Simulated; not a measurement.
# S4HgIn2, PBE: a self-consistent calculation at fixed positions

Program: an electronic-structure code (development build), plane waves with its own PAW datasets. The cell is a slab in vacuum. It was generated, and needn't be a real material.

## Input

Lengths are in Å, energies in eV and positions fractional. Keys for the starting density, mixing and convergence are left out.

```yaml
crystal:
  lattice:
    - [6.844134, 0.0, 0.0]
    - [-2.652583, 6.497641, 0.0]
    - [0.0, 0.0, 11.690309]
  atoms:
    - { symbol: S, position: [0.773382, 0.757234, 0.22848] }
    - { symbol: S, position: [0.202701, 0.745772, 0.074942] }
    - { symbol: S, position: [0.265529, 0.266539, 0.257598] }
    - { symbol: S, position: [0.745468, 0.293063, 0.07852] }
    - { symbol: Hg, position: [0.377922, 0.653014, 0.242467] }
    - { symbol: In, position: [0.368869, 0.131944, 0.075202] }
    - { symbol: In, position: [0.882575, 0.155628, 0.236668] }
kpoints:
  mp_grid: { grid: [3, 3, 1], shift: [0.5, 0.5, 0.0] }
magnetization:
  spin_polarized: false
scf:
  occupations: { method: fermi_dirac }
  lower_state_search: "off"
hamiltonian:
  pseudopotentials: { kind: paw }
  xc: pbe
basis:
  ecutwfc: 420
```

## Result

- Free energy: -28616.8323 eV per cell, -4088.1189 eV per atom (its zero depends on the PAW datasets)
- Energy extrapolated to zero smearing: -28616.8068 eV per cell
- Valence electrons: 70
- k-points at the start of the run: 5
- Spin: not polarised

Electrons near each atom are the smooth valence density's integral over a sphere (radii in Å: S 1.32, Hg 1.40, In 1.40). The spheres may overlap, only waves up to 11 Å⁻¹ are summed, and the values aren't ionic charges.

| Atom | Electrons |
|---|---|
| S 1 | 5.10 |
| S 2 | 5.15 |
| S 3 | 5.29 |
| S 4 | 5.26 |
| Hg 5 | 18.56 |
| In 6 | 11.41 |
| In 7 | 11.40 |

Long-wave Fourier components of the smooth valence density, as its integral over the cell times exp(-iG·r), in electrons:

| h k l | d, Å | Re | Im |
|---|---|---|---|
| 0 0 1 | 11.690 | 23.6 | -53.9 |
| 0 1 0 | 6.498 | 1.83 | -2.26 |
| 1 0 0 | 6.337 | -10.5 | -12.5 |
| 0 0 2 | 5.845 | -25.6 | -21.2 |
| 1 -1 0 | 5.751 | -2.98 | 13.8 |
| 0 1 1 | 5.679 | 7.04 | -4.44 |
| 0 1 -1 | 5.679 | 3.53 | -7.34 |
| 1 0 1 | 5.571 | -13.2 | 1.23 |
| 1 0 -1 | 5.571 | 3.03 | -12.7 |
| 1 -1 1 | 5.161 | 13.1 | -11.2 |
| 1 -1 -1 | 5.161 | -27.4 | -8.27 |
| 0 1 2 | 4.346 | 2.52 | -13.1 |
| 0 1 -2 | 4.346 | 11.5 | -4.17 |
| 1 0 2 | 4.296 | -3.07 | 4.72 |

This state isn't known to be the ground state.
